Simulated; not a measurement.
# SnErAu, PBE: a self-consistent calculation at fixed positions

Program: an electronic-structure code (development build), plane waves with its own PAW datasets. The cell matches entry 1510129 of the Crystallography Open Database, at 0.985 times its volume per atom.

## Input

Lengths are in Å, energies in eV and positions fractional. Keys for the starting density, mixing and convergence are left out.

```yaml
crystal:
  lattice:
    - [0.0, 3.28593, 3.28593]
    - [3.28593, 0.0, 3.28593]
    - [3.28593, 3.28593, 0.0]
  atoms:
    - { symbol: Sn, position: [0.0, 0.0, 0.0] }
    - { symbol: Er, position: [0.5, 0.5, 0.5] }
    - { symbol: Au, position: [0.25, 0.25, 0.25] }
kpoints:
  mp_grid: { grid: [5, 5, 5], shift: [0.0, 0.0, 0.0] }
magnetization:
  spin_polarized: false
scf:
  occupations: { method: fermi_dirac }
  lower_state_search: "off"
hamiltonian:
  pseudopotentials: { kind: paw }
  xc: pbe
basis:
  ecutwfc: 420
```

## Result

- Free energy: -31261.6888 eV per cell, -10420.5629 eV per atom (its zero depends on the PAW datasets)
- Energy extrapolated to zero smearing: -31261.3919 eV per cell
- Valence electrons: 55
- k-points at the start of the run: 10
- Spin: not polarised

Electrons near each atom are the smooth valence density's integral over a sphere (radii in Å: Sn 1.40, Er 1.40, Au 1.40). The spheres may overlap, only waves up to 11 Å⁻¹ are summed, and the values aren't ionic charges.

| Atom | Electrons |
|---|---|
| Sn 1 | 12.35 |
| Er 2 | 20.09 |
| Au 3 | 18.07 |

Long-wave Fourier components of the smooth valence density, as its integral over the cell times exp(-iG·r), in electrons:

| h k l | d, Å | Re | Im |
|---|---|---|---|
| 0 0 1 | 3.794 | -6.83 | -13.9 |
| 0 1 0 | 3.794 | -6.83 | -13.9 |
| 1 0 0 | 3.794 | -6.83 | -13.9 |
| 1 1 1 | 3.794 | -6.83 | 13.9 |
| 0 1 1 | 3.286 | 11.5 | 0.00 |
| 1 0 1 | 3.286 | 11.5 | 0.00 |
| 1 1 0 | 3.286 | 11.5 | 0.00 |
| 0 1 -1 | 2.324 | 27.0 | 0.00 |
| 1 0 -1 | 2.324 | 27.0 | 0.00 |
| 1 1 2 | 2.324 | 27.0 | 0.00 |
| 1 -1 0 | 2.324 | 27.0 | 0.00 |
| 1 2 1 | 2.324 | 27.0 | 0.00 |
| 2 1 1 | 2.324 | 27.0 | 0.00 |
| 0 1 2 | 1.982 | -5.03 | 6.81 |

This state isn't known to be the ground state.
